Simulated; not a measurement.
# B24, a composed functional: a self-consistent calculation at fixed positions

Program: an electronic-structure code (development build), plane waves with its own PAW datasets. The cell is disordered. It was generated, and needn't be a real material.

## Input

Lengths are in Å, energies in eV and positions fractional. Keys for the starting density, mixing and convergence are left out.

```yaml
crystal:
  lattice:
    - [6.975587, -1.523066, 0.411108]
    - [0.048527, 5.93163, 0.146019]
    - [0.442012, 0.910949, 4.666238]
  atoms:
    - { symbol: B, position: [0.806573, 0.299928, 0.262716] }
    - { symbol: B, position: [0.511434, 0.620427, 0.765054] }
    - { symbol: B, position: [0.245117, 0.711971, 0.76284] }
    - { symbol: B, position: [0.407436, 0.292618, 0.706554] }
    - { symbol: B, position: [0.126128, 0.116571, 0.834679] }
    - { symbol: B, position: [0.766043, 0.501273, 0.677351] }
    - { symbol: B, position: [0.601752, 0.105424, 0.604813] }
    - { symbol: B, position: [0.364724, 0.963818, 0.972525] }
    - { symbol: B, position: [0.344853, 0.613354, 0.139546] }
    - { symbol: B, position: [0.797806, 0.627863, 0.036749] }
    - { symbol: B, position: [0.990033, 0.776605, 0.663505] }
    - { symbol: B, position: [0.738907, 0.905471, 0.35757] }
    - { symbol: B, position: [0.288475, 0.268663, 0.119716] }
    - { symbol: B, position: [0.026225, 0.4205, 0.826526] }
    - { symbol: B, position: [0.537567, 0.165683, 0.185011] }
    - { symbol: B, position: [0.773821, 0.173602, 0.90426] }
    - { symbol: B, position: [0.920794, 0.095822, 0.564713] }
    - { symbol: B, position: [0.607848, 0.839647, 0.017308] }
    - { symbol: B, position: [0.053189, 0.580842, 0.158872] }
    - { symbol: B, position: [0.287828, 0.043777, 0.505266] }
    - { symbol: B, position: [0.15956, 0.365898, 0.459535] }
    - { symbol: B, position: [0.014887, 0.894627, 0.227367] }
    - { symbol: B, position: [0.570986, 0.545875, 0.36424] }
    - { symbol: B, position: [0.447198, 0.819235, 0.402084] }
kpoints:
  mp_grid: { grid: [3, 3, 4], shift: [0.0, 0.5, 0.0] }
magnetization:
  spin_polarized: false
scf:
  occupations: { method: methfessel_paxton, width: 0.0129 }
  lower_state_search: "off"
hamiltonian:
  pseudopotentials: { kind: paw }
  xc: { exchange: { rpw86: 0.71, slater: 0.29 }, correlation: lyp }
basis:
  ecutwfc: 420
```

## Result

- Free energy: -3676.2454 eV per cell, -153.1769 eV per atom (its zero depends on the PAW datasets)
- Energy extrapolated to zero smearing: -3676.2454 eV per cell
- Valence electrons: 72
- k-points at the start of the run: 19
- Spin: not polarised

Electrons near each atom are the smooth valence density's integral over a sphere (radii in Å: B 1.15). The spheres may overlap, only waves up to 11 Å⁻¹ are summed, and the values aren't ionic charges.

| Atom | Electrons |
|---|---|
| B 1 | 2.75 |
| B 2 | 2.76 |
| B 3 | 2.87 |
| B 4 | 2.88 |
| B 5 | 2.82 |
| B 6 | 2.65 |
| B 7 | 2.73 |
| B 8 | 2.79 |
| B 9 | 2.97 |
| B 10 | 2.76 |
| B 11 | 2.74 |
| B 12 | 2.71 |
| B 13 | 2.75 |
| B 14 | 2.75 |
| B 15 | 2.80 |
| B 16 | 2.89 |
| B 17 | 2.78 |
| B 18 | 2.93 |
| B 19 | 2.76 |
| B 20 | 2.76 |
| B 21 | 2.78 |
| B 22 | 2.62 |
| B 23 | 2.75 |
| B 24 | 2.99 |

Long-wave Fourier components of the smooth valence density, as its integral over the cell times exp(-iG·r), in electrons:

| h k l | d, Å | Re | Im |
|---|---|---|---|
| 1 0 0 | 6.916 | -2.56 | -0.39 |
| 0 1 0 | 5.635 | 1.16 | -0.15 |
| 1 -1 0 | 4.973 | -1.39 | 1.03 |
| 0 0 1 | 4.605 | 0.66 | 0.73 |
| 1 0 1 | 4.144 | 1.48 | 1.24 |
| 0 1 1 | 4.087 | -0.48 | 1.15 |
| 1 1 0 | 3.942 | -1.69 | -1.15 |
| 1 0 -1 | 3.583 | -1.22 | -2.17 |
| 1 -1 -1 | 3.566 | -3.49 | -0.28 |
| 1 1 1 | 3.473 | 0.13 | 0.94 |
| 2 0 0 | 3.458 | 0.45 | 0.88 |
| 2 -1 0 | 3.311 | -0.10 | -2.60 |
| 1 -1 1 | 3.219 | -0.71 | -0.29 |
| 0 1 -1 | 3.204 | -2.82 | 1.62 |

This state isn't known to be the ground state.
